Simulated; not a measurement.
# P2Cu2Th, HSE06: a self-consistent calculation at fixed positions

Program: an electronic-structure code (development build), plane waves with its own PAW datasets. The cell is strained, with displaced atoms. It was generated, and needn't be a real material.

## Input

Lengths are in Å, energies in eV and positions fractional. Keys for the starting density, mixing and convergence are left out.

```yaml
crystal:
  lattice:
    - [2.109262, 3.537954, 0.000348]
    - [-1.826132, 3.374489, -0.09649]
    - [0.155522, -0.089146, 6.300594]
  atoms:
    - { symbol: P, position: [0.331525, 0.319703, 0.263909] }
    - { symbol: P, position: [0.716744, 0.646668, 0.731319] }
    - { symbol: Cu, position: [0.291933, 0.397058, 0.655106] }
    - { symbol: Cu, position: [0.716893, 0.600392, 0.36225] }
    - { symbol: Th, position: [0.021435, 0.010855, 0.995874] }
kpoints:
  mp_grid: { grid: [3, 4, 2], shift: [0, 0, 0] }
magnetization:
  spin_polarized: false
scf:
  occupations: { method: cold, width: 0.0292 }
hamiltonian:
  pseudopotentials: { kind: paw }
  xc: hse06
basis:
  ecutwfc: 420
```

## Result

The hybrid ran on the mesh above. Its free energy and density were then corrected to a 5×6×3 mesh, by adding the change that a PBE run showed between the two meshes.

- Free energy: -28000.0792 eV per cell, -5600.0158 eV per atom (its zero depends on the PAW datasets)
- Valence electrons: 60
- k-points at the start of the run: 14
- Spin: not polarised

Electrons near each atom are the smooth valence density's integral over a sphere (radii in Å: P 1.39, Cu 1.40, Th 1.40). The spheres may overlap, only waves up to 11 Å⁻¹ are summed, and the values aren't ionic charges.

| Atom | Electrons |
|---|---|
| P 1 | 4.91 |
| P 2 | 5.10 |
| Cu 3 | 18.96 |
| Cu 4 | 18.87 |
| Th 5 | 8.64 |

Long-wave Fourier components of the smooth valence density, as its integral over the cell times exp(-iG·r), in electrons:

| h k l | d, Å | Re | Im |
|---|---|---|---|
| 0 0 1 | 6.293 | -13.3 | 1.38 |
| 1 0 0 | 3.538 | -3.92 | -0.21 |
| 1 1 0 | 3.446 | -10.3 | -0.64 |
| 0 1 0 | 3.292 | -22.1 | -0.76 |
| 0 0 2 | 3.146 | -7.73 | 0.99 |
| 1 0 1 | 3.124 | 27.6 | -2.19 |
| 1 1 -1 | 3.063 | 29.6 | 0.27 |
| 1 0 -1 | 3.045 | -11.2 | -1.76 |
| 0 1 -1 | 2.989 | 7.31 | -0.05 |
| 1 1 1 | 2.984 | -7.79 | 0.33 |
| 0 1 1 | 2.850 | 28.1 | -1.78 |
| 1 0 2 | 2.387 | -19.5 | 2.80 |
| 1 1 -2 | 2.360 | -16.7 | -2.42 |
| 0 1 -2 | 2.343 | 22.8 | 2.20 |

This state isn't known to be the ground state.
